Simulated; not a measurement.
# Na4N4, r2SCAN: a self-consistent calculation at fixed positions

Program: an electronic-structure code (development build), plane waves with its own PAW datasets. The cell is a known structure type with other elements put in, at an estimated volume. It was generated, and needn't be a real material.

## Input

Lengths are in Å, energies in eV and positions fractional. Keys for the starting density, mixing and convergence are left out.

```yaml
crystal:
  lattice:
    - [3.046738, 4.572226, 0.0]
    - [3.046738, -4.572226, 0.0]
    - [0.0, 0.0, -4.41544]
  atoms:
    - { symbol: Na, position: [0.368, 0.632, 0.75] }
    - { symbol: Na, position: [0.632, 0.368, 0.25] }
    - { symbol: "N", position: [0.3, 0.124, 0.75] }
    - { symbol: "N", position: [0.7, 0.876, 0.25] }
    - { symbol: "N", position: [0.124, 0.3, 0.25] }
    - { symbol: "N", position: [0.876, 0.7, 0.75] }
    - { symbol: Na, position: [0.814, 0.186, 0.75] }
    - { symbol: Na, position: [0.186, 0.814, 0.25] }
kpoints:
  mp_grid: { grid: [4, 4, 4], shift: [0.0, 0.0, 0.5] }
magnetization:
  spin_polarized: false
scf:
  occupations: { method: cold, width: 0.0187 }
  lower_state_search: "off"
hamiltonian:
  pseudopotentials: { kind: paw }
  xc: r2scan
basis:
  ecutwfc: 500
```

## Result

- Free energy: -7481.1999 eV per cell, -935.1500 eV per atom (its zero depends on the PAW datasets)
- Energy extrapolated to zero smearing: -7481.1998 eV per cell
- Valence electrons: 56
- k-points at the start of the run: 14
- Spin: not polarised

Electrons near each atom are the smooth valence density's integral over a sphere (radii in Å: Na 1.40, N 1.02). The spheres may overlap, only waves up to 11 Å⁻¹ are summed, and the values aren't ionic charges.

| Atom | Electrons |
|---|---|
| Na 1 | 8.26 |
| Na 2 | 8.26 |
| N 3 | 4.25 |
| N 4 | 4.25 |
| N 5 | 4.25 |
| N 6 | 4.25 |
| Na 7 | 8.28 |
| Na 8 | 8.28 |

Long-wave Fourier components of the smooth valence density, as its integral over the cell times exp(-iG·r), in electrons:

| h k l | d, Å | Re | Im |
|---|---|---|---|
| 0 1 0 | 5.071 | -0.81 | 0.00 |
| 1 0 0 | 5.071 | -0.81 | 0.00 |
| 1 -1 0 | 4.572 | -4.17 | 0.00 |
| 0 1 1 | 3.330 | 0.75 | 0.00 |
| 0 1 -1 | 3.330 | -0.75 | 0.00 |
| 1 0 1 | 3.330 | -0.75 | 0.00 |
| 1 0 -1 | 3.330 | 0.75 | 0.00 |
| 1 -1 1 | 3.176 | -11.0 | 0.00 |
| 1 -1 -1 | 3.176 | 11.0 | 0.00 |
| 1 1 0 | 3.047 | 14.7 | 0.00 |
| 1 -2 0 | 2.726 | -2.08 | 0.00 |
| 2 -1 0 | 2.726 | -2.08 | 0.00 |
| 0 2 0 | 2.535 | -14.0 | 0.00 |
| 2 0 0 | 2.535 | -14.0 | 0.00 |

This state isn't known to be the ground state.
